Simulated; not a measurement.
# ZnPtC6N6, r2SCAN: a self-consistent calculation at fixed positions

Program: an electronic-structure code (development build), plane waves with its own PAW datasets. The cell is strained, with displaced atoms. It was generated, and needn't be a real material.

## Input

Lengths are in Å, energies in eV and positions fractional. Keys for the starting density, mixing and convergence are left out.

```yaml
crystal:
  lattice:
    - [-0.04548268, 5.28196643, 4.86147908]
    - [5.19379545, -0.22236476, 5.03836115]
    - [5.18498731, 5.45004037, -0.21355662]
  atoms:
    - { symbol: Zn, position: [0.49798333, 0.49851511, 0.50048196] }
    - { symbol: Pt, position: [0.00237521, 0.99998726, 0.00125892] }
    - { symbol: C, position: [0.18760776, 0.19573787, 0.80825563] }
    - { symbol: C, position: [0.81216694, 0.80774994, 0.19060074] }
    - { symbol: C, position: [0.80052825, 0.19178011, 0.19368281] }
    - { symbol: C, position: [0.18911028, 0.81013609, 0.80643098] }
    - { symbol: C, position: [0.19232108, 0.80577841, 0.19792401] }
    - { symbol: C, position: [0.81113219, 0.19331991, 0.80504213] }
    - { symbol: "N", position: [0.29734832, 0.29370356, 0.7022822] }
    - { symbol: "N", position: [0.70271198, 0.69856159, 0.29719745] }
    - { symbol: "N", position: [0.70855815, 0.29319991, 0.29807102] }
    - { symbol: "N", position: [0.30365448, 0.69658004, 0.70038731] }
    - { symbol: "N", position: [0.28925027, 0.7022825, 0.30047705] }
    - { symbol: "N", position: [0.70987049, 0.29099822, 0.70471512] }
kpoints:
  mp_grid: { grid: [3, 3, 3], shift: [0.0, 0.5, 0.0] }
magnetization:
  spin_polarized: false
scf:
  occupations: { method: fermi_dirac, width: 0.0207 }
  lower_state_search: "off"
hamiltonian:
  pseudopotentials: { kind: paw }
  xc: r2scan
basis:
  ecutwfc: 500
```

## Result

- Free energy: -19675.0767 eV per cell, -1405.3626 eV per atom (its zero depends on the PAW datasets)
- Energy extrapolated to zero smearing: -19675.0767 eV per cell
- Valence electrons: 84
- k-points at the start of the run: 14
- Spin: not polarised

Electrons near each atom are the smooth valence density's integral over a sphere (radii in Å: Zn 1.40, Pt 1.40, C 1.06, N 1.02). The spheres may overlap, only waves up to 11 Å⁻¹ are summed, and the values aren't ionic charges.

| Atom | Electrons |
|---|---|
| Zn 1 | 11.47 |
| Pt 2 | 17.84 |
| C 3 | 5.23 |
| C 4 | 4.98 |
| C 5 | 5.04 |
| C 6 | 4.73 |
| C 7 | 4.86 |
| C 8 | 4.83 |
| N 9 | 5.65 |
| N 10 | 5.50 |
| N 11 | 5.57 |
| N 12 | 5.38 |
| N 13 | 5.49 |
| N 14 | 5.46 |

Long-wave Fourier components of the smooth valence density, as its integral over the cell times exp(-iG·r), in electrons:

| h k l | d, Å | Re | Im |
|---|---|---|---|
| 0 1 0 | 6.201 | 4.15 | -0.35 |
| 0 0 1 | 6.192 | 3.81 | -0.08 |
| 1 0 0 | 5.934 | 4.58 | -0.21 |
| 1 1 1 | 5.865 | 4.18 | -0.65 |
| 1 0 1 | 5.465 | 43.9 | -0.10 |
| 0 1 1 | 5.212 | 43.7 | -0.10 |
| 1 1 0 | 5.046 | 43.2 | 0.15 |
| 0 1 -1 | 3.853 | 14.1 | 0.01 |
| 1 -1 0 | 3.792 | 14.0 | 0.19 |
| 1 1 2 | 3.752 | 14.1 | 0.00 |
| 1 0 -1 | 3.639 | 14.0 | 0.36 |
| 1 2 1 | 3.611 | 14.0 | -0.40 |
| 2 1 1 | 3.578 | 13.6 | -0.28 |
| 1 -1 1 | 3.335 | 3.11 | 0.00 |

This state isn't known to be the ground state.
